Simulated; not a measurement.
# Th4S8, a composed functional: a self-consistent calculation at fixed positions

Program: an electronic-structure code (development build), plane waves with its own PAW datasets. The cell matches entry 9009200 of the Crystallography Open Database, at 1.044 times its volume per atom.

## Input

Lengths are in Å, energies in eV and positions fractional. Keys for the starting density, mixing and convergence are left out.

```yaml
crystal:
  lattice:
    - [8.740444, 0.0, 0.0]
    - [0.0, 7.367047, 0.0]
    - [0.0, 0.0, 4.328127]
  atoms:
    - { symbol: Th, position: [0.125, 0.25, 0.25] }
    - { symbol: Th, position: [0.875, 0.75, 0.75] }
    - { symbol: Th, position: [0.625, 0.25, 0.75] }
    - { symbol: Th, position: [0.375, 0.75, 0.25] }
    - { symbol: S, position: [0.068, 0.85, 0.25] }
    - { symbol: S, position: [0.932, 0.15, 0.75] }
    - { symbol: S, position: [0.568, 0.65, 0.75] }
    - { symbol: S, position: [0.432, 0.35, 0.25] }
    - { symbol: S, position: [0.82, 0.465, 0.25] }
    - { symbol: S, position: [0.18, 0.535, 0.75] }
    - { symbol: S, position: [0.32, 0.035, 0.75] }
    - { symbol: S, position: [0.68, 0.965, 0.25] }
kpoints:
  mp_grid: { grid: [2, 3, 4], shift: [0.0, 0.5, 0.5] }
magnetization:
  spin_polarized: false
scf:
  occupations: { method: fermi_dirac, width: 0.1329 }
  lower_state_search: "off"
hamiltonian:
  pseudopotentials: { kind: paw }
  xc: { exchange: { rpw86: 0.52, pbe: 0.48 }, correlation: pbe }
basis:
  ecutwfc: 420
```

## Result

- Free energy: -60435.7669 eV per cell, -5036.3139 eV per atom (its zero depends on the PAW datasets)
- Energy extrapolated to zero smearing: -60435.7633 eV per cell
- Valence electrons: 96
- k-points at the start of the run: 8
- Spin: not polarised

Electrons near each atom are the smooth valence density's integral over a sphere (radii in Å: Th 1.40, S 1.32). The spheres may overlap, only waves up to 11 Å⁻¹ are summed, and the values aren't ionic charges.

| Atom | Electrons |
|---|---|
| Th 1 | 8.43 |
| Th 2 | 8.43 |
| Th 3 | 8.43 |
| Th 4 | 8.43 |
| S 5 | 5.49 |
| S 6 | 5.49 |
| S 7 | 5.49 |
| S 8 | 5.49 |
| S 9 | 5.33 |
| S 10 | 5.33 |
| S 11 | 5.33 |
| S 12 | 5.33 |

Long-wave Fourier components of the smooth valence density, as its integral over the cell times exp(-iG·r), in electrons:

| h k l | d, Å | Re | Im |
|---|---|---|---|
| 1 1 0 | 5.633 | 2.35 | 0.00 |
| 1 -1 0 | 5.633 | 2.35 | 0.00 |
| 2 0 0 | 4.370 | 0.46 | 0.00 |
| 1 0 1 | 3.879 | -8.82 | 0.00 |
| 1 0 -1 | 3.879 | 8.82 | 0.00 |
| 2 1 0 | 3.759 | -10.6 | 0.00 |
| 2 -1 0 | 3.759 | 10.6 | 0.00 |
| 0 2 0 | 3.683 | -13.0 | 0.00 |
| 1 1 1 | 3.432 | -5.14 | 0.00 |
| 1 1 -1 | 3.432 | 5.14 | 0.00 |
| 1 -1 1 | 3.432 | 5.14 | 0.00 |
| 1 -1 -1 | 3.432 | -5.14 | 0.00 |
| 1 2 0 | 3.394 | 0.23 | 0.00 |
| 1 -2 0 | 3.394 | -0.23 | 0.00 |

This state isn't known to be the ground state.
